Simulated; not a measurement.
# Pt2Te4Sn6Nb2, PBE: a self-consistent calculation at fixed positions

Program: an electronic-structure code (development build), plane waves with its own PAW datasets. The cell is a stack of two films. It was generated, and needn't be a real material.

## Input

Lengths are in Å, energies in eV and positions fractional. Keys for the starting density, mixing and convergence are left out.

```yaml
crystal:
  lattice:
    - [4.882224, -0.071079, -0.025219]
    - [-0.062038, 3.98479, 0.021603]
    - [-0.094137, 0.092393, 18.259411]
  atoms:
    - { symbol: Pt, position: [0.07591, 0.418432, 0.037553] }
    - { symbol: Pt, position: [0.061821, 0.927234, 0.251652] }
    - { symbol: Te, position: [0.315251, 0.898628, 0.107589] }
    - { symbol: Te, position: [0.316048, 0.39412, 0.320055] }
    - { symbol: Te, position: [0.812448, 0.398617, 0.178986] }
    - { symbol: Te, position: [0.817954, 0.905823, 0.399409] }
    - { symbol: Sn, position: [0.130769, 0.816539, 0.65757] }
    - { symbol: Sn, position: [0.649971, 0.310362, 0.913326] }
    - { symbol: Nb, position: [0.627289, 0.334832, 0.65655] }
    - { symbol: Nb, position: [0.119991, 0.826086, 0.905432] }
    - { symbol: Sn, position: [0.119529, 0.328075, 0.529543] }
    - { symbol: Sn, position: [0.611897, 0.818133, 0.781793] }
    - { symbol: Sn, position: [0.634779, 0.804991, 0.52243] }
    - { symbol: Sn, position: [0.135528, 0.331009, 0.78539] }
kpoints:
  mp_grid: { grid: [4, 5, 1], shift: [0.5, 0.0, 0.5] }
magnetization:
  spin_polarized: false
scf:
  occupations: { method: fermi_dirac }
  lower_state_search: "off"
hamiltonian:
  pseudopotentials: { kind: paw }
  xc: pbe
basis:
  ecutwfc: 420
```

## Result

- Free energy: -98213.2408 eV per cell, -7015.2315 eV per atom (its zero depends on the PAW datasets)
- Energy extrapolated to zero smearing: -98213.0798 eV per cell
- Valence electrons: 210
- k-points at the start of the run: 10
- Spin: not polarised

Electrons near each atom are the smooth valence density's integral over a sphere (radii in Å: Pt 1.40, Te 1.40, Sn 1.40, Nb 1.40). The spheres may overlap, only waves up to 11 Å⁻¹ are summed, and the values aren't ionic charges.

| Atom | Electrons |
|---|---|
| Pt 1 | 16.90 |
| Pt 2 | 17.07 |
| Te 3 | 14.04 |
| Te 4 | 14.07 |
| Te 5 | 14.05 |
| Te 6 | 14.17 |
| Sn 7 | 12.28 |
| Sn 8 | 12.17 |
| Nb 9 | 11.10 |
| Nb 10 | 11.06 |
| Sn 11 | 12.21 |
| Sn 12 | 12.29 |
| Sn 13 | 12.39 |
| Sn 14 | 12.31 |

Long-wave Fourier components of the smooth valence density, as its integral over the cell times exp(-iG·r), in electrons:

| h k l | d, Å | Re | Im |
|---|---|---|---|
| 0 0 1 | 18.258 | 3.08 | -1.73 |
| 0 0 2 | 9.129 | -11.4 | -5.79 |
| 0 0 3 | 6.086 | -4.92 | 5.29 |
| 1 0 0 | 4.880 | 27.6 | -11.5 |
| 1 0 -1 | 4.727 | 13.9 | 2.26 |
| 1 0 1 | 4.703 | 1.78 | -28.8 |
| 0 0 4 | 4.564 | 0.69 | -9.38 |
| 1 0 -2 | 4.322 | 8.84 | 8.34 |
| 1 0 2 | 4.286 | -9.23 | 0.32 |
| 0 1 0 | 3.983 | -1.31 | -0.27 |
| 0 1 1 | 3.900 | -11.7 | -14.4 |
| 0 1 -1 | 3.884 | -9.38 | -4.01 |
| 1 0 -3 | 3.826 | 4.39 | -23.7 |
| 1 0 3 | 3.789 | 3.44 | -10.7 |

This state isn't known to be the ground state.
